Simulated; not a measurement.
# PbPr3, PBE: a self-consistent calculation at fixed positions

Program: an electronic-structure code (development build), plane waves with its own PAW datasets. The cell matches entry 1522502 of the Crystallography Open Database, at 0.993 times its volume per atom.

## Input

Lengths are in Å, energies in eV and positions fractional. Keys for the starting density, mixing and convergence are left out.

```yaml
crystal:
  lattice:
    - [4.93635661, 0.0, 0.0]
    - [0.0, 4.93635661, 0.0]
    - [0.0, 0.0, 4.93635661]
  atoms:
    - { symbol: Pb, position: [0.0, 0.0, 0.0] }
    - { symbol: Pr, position: [0.0, 0.5, 0.5], spin: 2, spin_axis: [0.83008, -0.55758, 0.00897] }
    - { symbol: Pr, position: [0.5, 0.0, 0.5], spin: 2, spin_axis: [0.36144, -0.74313, 0.56313] }
    - { symbol: Pr, position: [0.5, 0.5, 0.0], spin: 2, spin_axis: [0.82547, -0.442, 0.35105] }
kpoints:
  mp_grid: { grid: [4, 4, 4], shift: [0.0, 0.0, 0.0] }
magnetization:
  noncollinear: true
  spin_orbit: false
scf:
  occupations: { method: methfessel_paxton, width: 0.1171 }
hamiltonian:
  pseudopotentials: { kind: paw }
  xc: pbe
basis:
  ecutwfc: 420
```

## Result

- Free energy: -32711.3588 eV per cell, -8177.8397 eV per atom (its zero depends on the PAW datasets)
- Energy extrapolated to zero smearing: -32711.3588 eV per cell
- Valence electrons: 53
- k-points at the start of the run: 27
- Spin: spinor wavefunctions
- Total spin moment of the cell: about (6.2, -5.1, 2.9) μB

Electrons near each atom are the smooth valence density's integral over a sphere (radii in Å: Pb 1.40, Pr 1.40). The spheres may overlap, only waves up to 11 Å⁻¹ are summed, and the values aren't ionic charges. The spin moments are the program's own, under a smooth weight round each atom that overlaps its neighbours', so an atom can show some of a neighbour's spin and they needn't add up to the total.

| Atom | Electrons | Spin moment (x, y, z), μB |
|---|---|---|
| Pb 1 | 12.17 | -0.01, 0.01, -0.01 |
| Pr 2 | 10.54 | 1.60, -1.31, 0.75 |
| Pr 3 | 10.55 | 1.59, -1.30, 0.75 |
| Pr 4 | 10.54 | 1.60, -1.31, 0.75 |

Long-wave Fourier components of the smooth valence density, as its integral over the cell times exp(-iG·r), in electrons:

| h k l | d, Å | Re | Im |
|---|---|---|---|
| 0 0 1 | 4.936 | 1.66 | 0.00 |
| 0 1 0 | 4.936 | 1.64 | 0.00 |
| 1 0 0 | 4.936 | 1.66 | 0.00 |
| 0 1 1 | 3.490 | 1.96 | 0.00 |
| 0 1 -1 | 3.490 | 1.96 | 0.00 |
| 1 0 1 | 3.490 | 1.98 | 0.00 |
| 1 0 -1 | 3.490 | 1.98 | 0.00 |
| 1 1 0 | 3.490 | 1.96 | 0.00 |
| 1 -1 0 | 3.490 | 1.96 | 0.00 |
| 1 1 1 | 2.850 | 22.6 | 0.00 |
| 1 1 -1 | 2.850 | 22.6 | 0.00 |
| 1 -1 1 | 2.850 | 22.6 | 0.00 |
| 1 -1 -1 | 2.850 | 22.6 | 0.00 |
| 0 0 2 | 2.468 | 18.2 | 0.00 |

A later search on this cell and these settings reached a state 1.4 meV per atom lower, so the state above isn't the ground state. An open f shell has many self-consistent states, and a run often ends in a higher one.
